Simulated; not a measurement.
# F6AuO2, a composed functional: a self-consistent calculation at fixed positions

Program: an electronic-structure code (development build), plane waves with its own PAW datasets. The cell is disordered. It was generated, and needn't be a real material.

## Input

Lengths are in Å, energies in eV and positions fractional. Keys for the starting density, mixing and convergence are left out.

```yaml
crystal:
  lattice:
    - [3.824857, -0.518962, -0.626258]
    - [-0.463034, 5.369401, 0.055091]
    - [-0.139668, 0.791255, 6.133541]
  atoms:
    - { symbol: F, position: [0.114399, 0.559722, 0.482044] }
    - { symbol: F, position: [0.373809, 0.18717, 0.291383] }
    - { symbol: Au, position: [0.49112, 0.751769, 0.125539] }
    - { symbol: F, position: [0.034526, 0.097931, 0.932268] }
    - { symbol: F, position: [0.598135, 0.761595, 0.682413] }
    - { symbol: O, position: [0.874513, 0.337672, 0.150217] }
    - { symbol: O, position: [0.463443, 0.13313, 0.729454] }
    - { symbol: F, position: [0.009446, 0.938176, 0.488153] }
    - { symbol: F, position: [0.914283, 0.46808, 0.792904] }
kpoints:
  mp_grid: { grid: [5, 4, 3], shift: [0.5, 0.0, 0.5] }
magnetization:
  spin_polarized: false
scf:
  occupations: { method: fermi_dirac }
  lower_state_search: "off"
hamiltonian:
  pseudopotentials: { kind: paw }
  xc: { exchange: { b88: 0.7, pbe: 0.3 }, correlation: pbe }
basis:
  ecutwfc: 420
```

## Result

- Free energy: -19139.8009 eV per cell, -2126.6445 eV per atom (its zero depends on the PAW datasets)
- Energy extrapolated to zero smearing: -19139.5391 eV per cell
- Valence electrons: 73
- k-points at the start of the run: 31
- Spin: not polarised

Electrons near each atom are the smooth valence density's integral over a sphere (radii in Å: F 0.96, Au 1.40, O 0.95). The spheres may overlap, only waves up to 11 Å⁻¹ are summed, and the values aren't ionic charges.

| Atom | Electrons |
|---|---|
| F 1 | 6.37 |
| F 2 | 6.37 |
| Au 3 | 17.19 |
| F 4 | 6.40 |
| F 5 | 6.35 |
| O 6 | 5.02 |
| O 7 | 4.96 |
| F 8 | 6.36 |
| F 9 | 6.35 |

Long-wave Fourier components of the smooth valence density, as its integral over the cell times exp(-iG·r), in electrons:

| h k l | d, Å | Re | Im |
|---|---|---|---|
| 0 0 1 | 6.033 | 4.30 | -3.25 |
| 0 1 0 | 5.233 | 2.80 | 7.56 |
| 0 1 1 | 4.167 | 2.85 | -0.98 |
| 0 1 -1 | 3.770 | -1.80 | -0.95 |
| 1 0 0 | 3.759 | -2.68 | -1.76 |
| 1 0 -1 | 3.472 | -0.70 | -3.04 |
| 1 -1 0 | 3.383 | -2.59 | 9.26 |
| 1 -1 -1 | 3.276 | -6.06 | 11.4 |
| 0 0 2 | 3.016 | -4.05 | -9.31 |
| 1 0 1 | 2.968 | -12.6 | 11.7 |
| 1 1 0 | 2.804 | -7.67 | -15.6 |
| 0 1 2 | 2.735 | 18.1 | 9.12 |
| 1 -1 1 | 2.707 | 3.12 | 9.42 |
| 1 1 -1 | 2.619 | 5.14 | -14.0 |

This state isn't known to be the ground state.
